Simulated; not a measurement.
# Gd4Pt4Ga4, a composed functional: a self-consistent calculation at fixed positions

Program: an electronic-structure code (development build), plane waves with its own PAW datasets. The cell is a known structure type with other elements put in, then strained and with its atoms displaced. It was generated, and needn't be a real material.

## Input

Lengths are in Å, energies in eV and positions fractional. Keys for the starting density, mixing and convergence are left out.

```yaml
crystal:
  lattice:
    - [6.955356, -0.020647, 0.127805]
    - [-0.013188, 4.549592, -0.002714]
    - [0.141426, -0.004702, 8.059443]
  atoms:
    - { symbol: Gd, position: [0.939089, 0.267253, 0.68446] }
    - { symbol: Gd, position: [0.532402, 0.753684, 0.192333] }
    - { symbol: Gd, position: [0.519489, 0.246505, 0.817663] }
    - { symbol: Gd, position: [0.978638, 0.775265, 0.275104] }
    - { symbol: Pt, position: [0.182966, 0.248061, 0.144222] }
    - { symbol: Pt, position: [0.244775, 0.795236, 0.613273] }
    - { symbol: Pt, position: [0.700449, 0.220647, 0.400045] }
    - { symbol: Pt, position: [0.815322, 0.804115, 0.861156] }
    - { symbol: Ga, position: [0.351244, 0.244098, 0.46301] }
    - { symbol: Ga, position: [0.139619, 0.737313, 0.882424] }
    - { symbol: Ga, position: [0.80875, 0.258635, 0.070727] }
    - { symbol: Ga, position: [0.644609, 0.763798, 0.573802] }
kpoints:
  mp_grid: { grid: [3, 4, 3], shift: [0.5, 0.0, 0.0] }
magnetization:
  spin_polarized: false
scf:
  occupations: { method: fermi_dirac, width: 0.1133 }
  lower_state_search: "off"
hamiltonian:
  pseudopotentials: { kind: paw }
  xc:
    exchange: { pbe: { weight: 1.0, kappa: 1.205, mu: 0.242 } }
    correlation: pbe
basis:
  ecutwfc: 420
```

## Result

- Free energy: -102916.1082 eV per cell, -8576.3424 eV per atom (its zero depends on the PAW datasets)
- Energy extrapolated to zero smearing: -102914.1985 eV per cell
- Valence electrons: 196
- k-points at the start of the run: 19
- Spin: not polarised

Electrons near each atom are the smooth valence density's integral over a sphere (radii in Å: Gd 1.40, Pt 1.40, Ga 1.40). The spheres may overlap, only waves up to 11 Å⁻¹ are summed, and the values aren't ionic charges.

| Atom | Electrons |
|---|---|
| Gd 1 | 16.04 |
| Gd 2 | 15.87 |
| Gd 3 | 15.90 |
| Gd 4 | 15.92 |
| Pt 5 | 16.92 |
| Pt 6 | 17.08 |
| Pt 7 | 17.11 |
| Pt 8 | 17.23 |
| Ga 9 | 12.13 |
| Ga 10 | 12.43 |
| Ga 11 | 12.14 |
| Ga 12 | 12.15 |

Long-wave Fourier components of the smooth valence density, as its integral over the cell times exp(-iG·r), in electrons:

| h k l | d, Å | Re | Im |
|---|---|---|---|
| 0 0 1 | 8.056 | -4.45 | 4.81 |
| 1 0 0 | 6.952 | 5.43 | 14.4 |
| 1 0 1 | 5.359 | 13.3 | 6.14 |
| 1 0 -1 | 5.172 | 14.9 | 0.84 |
| 0 1 0 | 4.550 | 12.9 | -1.39 |
| 0 0 2 | 4.028 | -15.8 | -6.17 |
| 0 1 -1 | 3.963 | 3.21 | 1.22 |
| 0 1 1 | 3.960 | -10.6 | 3.24 |
| 1 -1 0 | 3.817 | -4.77 | -4.60 |
| 1 1 0 | 3.797 | 4.52 | 10.2 |
| 1 0 2 | 3.541 | -29.7 | -6.07 |
| 1 -1 1 | 3.477 | 14.7 | -9.92 |
| 2 0 0 | 3.476 | -11.1 | -7.64 |
| 1 1 1 | 3.459 | -10.8 | 12.7 |

This state isn't known to be the ground state.
